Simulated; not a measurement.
# NbO2Li, r2SCAN: a self-consistent calculation at fixed positions

Program: an electronic-structure code (development build), plane waves with its own PAW datasets. The cell is a known structure type with other elements put in, at an estimated volume. It was generated, and needn't be a real material.

## Input

Lengths are in Å, energies in eV and positions fractional. Keys for the starting density, mixing and convergence are left out.

```yaml
crystal:
  lattice:
    - [2.92097613, 0.0, 0.0]
    - [-1.46048807, 2.52964614, 0.0]
    - [-1.46048807, 0.84321571, 5.06969912]
  atoms:
    - { symbol: Nb, position: [0.5, 0.5, 0.5] }
    - { symbol: O, position: [0.2418, 0.7582, 0.7254] }
    - { symbol: O, position: [0.7582, 0.2418, 0.2746] }
    - { symbol: Li, position: [0.0, 0.0, 0.0] }
kpoints:
  mp_grid: { grid: [7, 7, 4], shift: [0.5, 0.5, 0.5] }
magnetization:
  spin_polarized: false
scf:
  occupations: { method: fermi_dirac, width: 0.043 }
  lower_state_search: "off"
hamiltonian:
  pseudopotentials: { kind: paw }
  xc: r2scan
basis:
  ecutwfc: 500
```

## Result

- Free energy: -5909.3342 eV per cell, -1477.3335 eV per atom (its zero depends on the PAW datasets)
- Energy extrapolated to zero smearing: -5909.3312 eV per cell
- Valence electrons: 28
- k-points at the start of the run: 56
- Spin: not polarised

Electrons near each atom are the smooth valence density's integral over a sphere (radii in Å: Nb 1.40, O 0.95, Li 1.40). The spheres may overlap, only waves up to 11 Å⁻¹ are summed, and the values aren't ionic charges.

| Atom | Electrons |
|---|---|
| Nb 1 | 12.31 |
| O 2 | 5.90 |
| O 3 | 5.90 |
| Li 4 | 3.10 |

Long-wave Fourier components of the smooth valence density, as the integral over the cell of the density times exp(-iG·r), in electrons:

| h k l | d, Å | Re | Im |
|---|---|---|---|
| 0 0 1 | 5.070 | -9.32 | 0.00 |
| 0 0 2 | 2.535 | -0.35 | 0.00 |
| 1 0 0 | 2.495 | -3.34 | 0.00 |
| 1 -1 -1 | 2.495 | -3.33 | 0.00 |
| 0 1 0 | 2.495 | -3.34 | 0.00 |
| 0 1 1 | 2.400 | -0.76 | 0.00 |
| 1 0 -1 | 2.400 | -0.76 | 0.00 |
| 1 -1 0 | 2.400 | -0.77 | 0.00 |
| 0 1 -1 | 2.106 | 12.1 | 0.00 |
| 1 0 1 | 2.106 | 12.1 | 0.00 |
| 1 -1 -2 | 2.106 | 12.1 | 0.00 |
| 0 1 2 | 1.945 | -0.64 | 0.00 |
| 1 0 -2 | 1.945 | -0.64 | 0.00 |
| 1 -1 1 | 1.945 | -0.64 | 0.00 |

This state isn't known to be the ground state.
